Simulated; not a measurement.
# Sb2P2I2, a composed functional: a self-consistent calculation at fixed positions

Program: an electronic-structure code (development build), plane waves with its own PAW datasets. The cell is a known structure type with other elements put in, at an estimated volume. It was generated, and needn't be a real material.

## Input

Lengths are in Å, energies in eV and positions fractional. Keys for the starting density, mixing and convergence are left out.

```yaml
crystal:
  lattice:
    - [7.10939, 0.0, 0.0]
    - [0.384226, 5.602143, 3.692224]
    - [-1.106473, -0.953917, 3.692224]
  atoms:
    - { symbol: Sb, position: [0.75337, 0.51507, 0.61913] }
    - { symbol: Sb, position: [0.24663, 0.48493, 0.38087] }
    - { symbol: P, position: [0.09445, 0.25352, 0.92048] }
    - { symbol: P, position: [0.90555, 0.74648, 0.07952] }
    - { symbol: I, position: [0.63647, 0.20036, 0.21804] }
    - { symbol: I, position: [0.36353, 0.79964, 0.78196] }
kpoints:
  mp_grid: { grid: [2, 2, 3], shift: [0, 0, 0] }
magnetization:
  spin_polarized: false
scf:
  occupations: { method: fermi_dirac, width: 0.0553 }
hamiltonian:
  pseudopotentials: { kind: paw }
  xc:
    exchange: pbe
    correlation: pbe
    exx: [{ coeff: 0.174, omega: 1.149 }, { coeff: 0.103 }]
basis:
  ecutwfc: 420
```

## Result

The hybrid ran on the mesh above. Its free energy and density were then corrected to a 3×3×5 mesh, by adding the change that a PBE run showed between the two meshes.

- Free energy: -29515.1844 eV per cell, -4919.1974 eV per atom (its zero depends on the PAW datasets)
- Valence electrons: 74
- k-points at the start of the run: 8
- Spin: not polarised

Electrons near each atom are the smooth valence density's integral over a sphere (radii in Å: Sb 1.40, P 1.39, I 1.40). The spheres may overlap, only waves up to 11 Å⁻¹ are summed, and the values aren't ionic charges.

| Atom | Electrons |
|---|---|
| Sb 1 | 12.94 |
| Sb 2 | 12.94 |
| P 3 | 4.15 |
| P 4 | 4.15 |
| I 5 | 15.07 |
| I 6 | 15.07 |

Long-wave Fourier components of the smooth valence density, as its integral over the cell times exp(-iG·r), in electrons:

| h k l | d, Å | Re | Im |
|---|---|---|---|
| 1 0 0 | 6.749 | -12.4 | 0.00 |
| 0 1 0 | 6.348 | -16.8 | 0.00 |
| 1 1 0 | 5.019 | 7.56 | 0.00 |
| 1 -1 0 | 4.309 | -18.8 | 0.00 |
| 1 0 -1 | 3.693 | -4.73 | 0.00 |
| 0 1 1 | 3.692 | -4.74 | 0.00 |
| 0 0 1 | 3.608 | -5.90 | 0.00 |
| 1 -1 -1 | 3.605 | -5.90 | 0.00 |
| 2 0 0 | 3.374 | -20.7 | 0.00 |
| 2 1 0 | 3.187 | -6.37 | 0.00 |
| 0 2 0 | 3.174 | -2.96 | 0.00 |
| 1 2 0 | 3.056 | 21.0 | 0.00 |
| 1 1 1 | 2.966 | 31.7 | 0.00 |
| 2 0 -1 | 2.965 | 31.7 | 0.00 |

This state isn't known to be the ground state.
